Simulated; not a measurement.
# PbNiF6, a composed functional +U: a self-consistent calculation at fixed positions

Program: an electronic-structure code (development build), plane waves with its own PAW datasets. The cell is a slab in vacuum. It was generated, and needn't be a real material.

## Input

Lengths are in Å, energies in eV and positions fractional. Keys for the starting density, mixing and convergence are left out.

```yaml
crystal:
  lattice:
    - [5.606396, 0.0, 0.0]
    - [-2.513209, 4.629757, 0.0]
    - [0.0, 0.0, 20.87809578]
  atoms:
    - { symbol: Pb, position: [0.475423, 0.525764, 0.40712525], spin: 0.0 }
    - { symbol: Ni, position: [0.804838, 0.216465, 0.51454318], spin: 2.0 }
    - { symbol: F, position: [0.709214, 0.319337, 0.43958431], spin: 0.0 }
    - { symbol: F, position: [0.49104, 0.154345, 0.56685091], spin: 0.0 }
    - { symbol: F, position: [0.633337, 0.781963, 0.49435853], spin: 0.0 }
    - { symbol: F, position: [0.974135, 0.110968, 0.59287475], spin: 0.0 }
    - { symbol: F, position: [0.154859, 0.213584, 0.47068512], spin: 0.0 }
    - { symbol: F, position: [0.05575, 0.648335, 0.54063436], spin: 0.0 }
kpoints:
  mp_grid: { grid: [4, 4, 1], shift: [0.0, 0.0, 0.0] }
magnetization:
  spin_polarized: true
scf:
  occupations: { method: fermi_dirac, width: 0.0168 }
hamiltonian:
  pseudopotentials: { kind: paw }
  xc: { exchange: r2scan, correlation: pbesol }
  hubbard:
    projectors: all-electron-ortho-atomic
    sites: [{ species: Ni, l: d, u_eff: 6.68 }]
efield:
  axis: 3
  dipole_correction: true
basis:
  ecutwfc: 500
```

## Result

- Free energy: -22645.3871 eV per cell, -2830.6734 eV per atom (its zero depends on the PAW datasets)
- Energy extrapolated to zero smearing: -22645.3871 eV per cell
- Valence electrons: 74
- k-points at the start of the run: 10
- Spin: collinear
- Total spin moment of the cell: about 0.0 μB

Electrons near each atom are the smooth valence density's integral over a sphere (radii in Å: Pb 1.40, Ni 1.38, F 0.96). The spheres may overlap, only waves up to 11 Å⁻¹ are summed, and the values aren't ionic charges. The spin moments are the program's own, from other spheres that don't overlap.

| Atom | Electrons | Spin moment, μB |
|---|---|---|
| Pb 1 | 11.87 | 0.00 |
| Ni 2 | 17.49 | 1.68 |
| F 3 | 6.81 | 0.01 |
| F 4 | 6.53 | -0.43 |
| F 5 | 6.72 | 0.00 |
| F 6 | 6.36 | -0.78 |
| F 7 | 6.71 | 0.00 |
| F 8 | 6.47 | -0.56 |

Eigenvalues of the Hubbard occupation matrices (spin up; spin down):

- Ni 2 3d: 0.97 0.98 0.99 1.00 1.00; 0.06 0.07 1.00 1.00 1.00

Long-wave Fourier components of the smooth valence density, as its integral over the cell times exp(-iG·r), in electrons:

| h k l | d, Å | Re | Im |
|---|---|---|---|
| 0 0 1 | 20.878 | -68.5 | -1.44 |
| 0 0 2 | 10.439 | 53.9 | 1.61 |
| 0 0 3 | 6.959 | -35.0 | -0.09 |
| 0 0 4 | 5.220 | 17.3 | -2.52 |
| 1 0 0 | 4.927 | -1.68 | 17.2 |
| 1 0 1 | 4.795 | -0.03 | -8.39 |
| 1 0 -1 | 4.795 | 1.02 | -25.5 |
| 1 -1 0 | 4.662 | -2.94 | 10.6 |
| 0 1 0 | 4.630 | -2.28 | -23.3 |
| 1 -1 1 | 4.550 | 5.18 | -16.3 |
| 1 -1 -1 | 4.550 | 3.86 | -3.62 |
| 0 1 1 | 4.520 | 3.54 | 31.5 |
| 0 1 -1 | 4.520 | -0.87 | 12.3 |
| 1 0 2 | 4.456 | 3.41 | 2.13 |

This state isn't known to be the ground state.
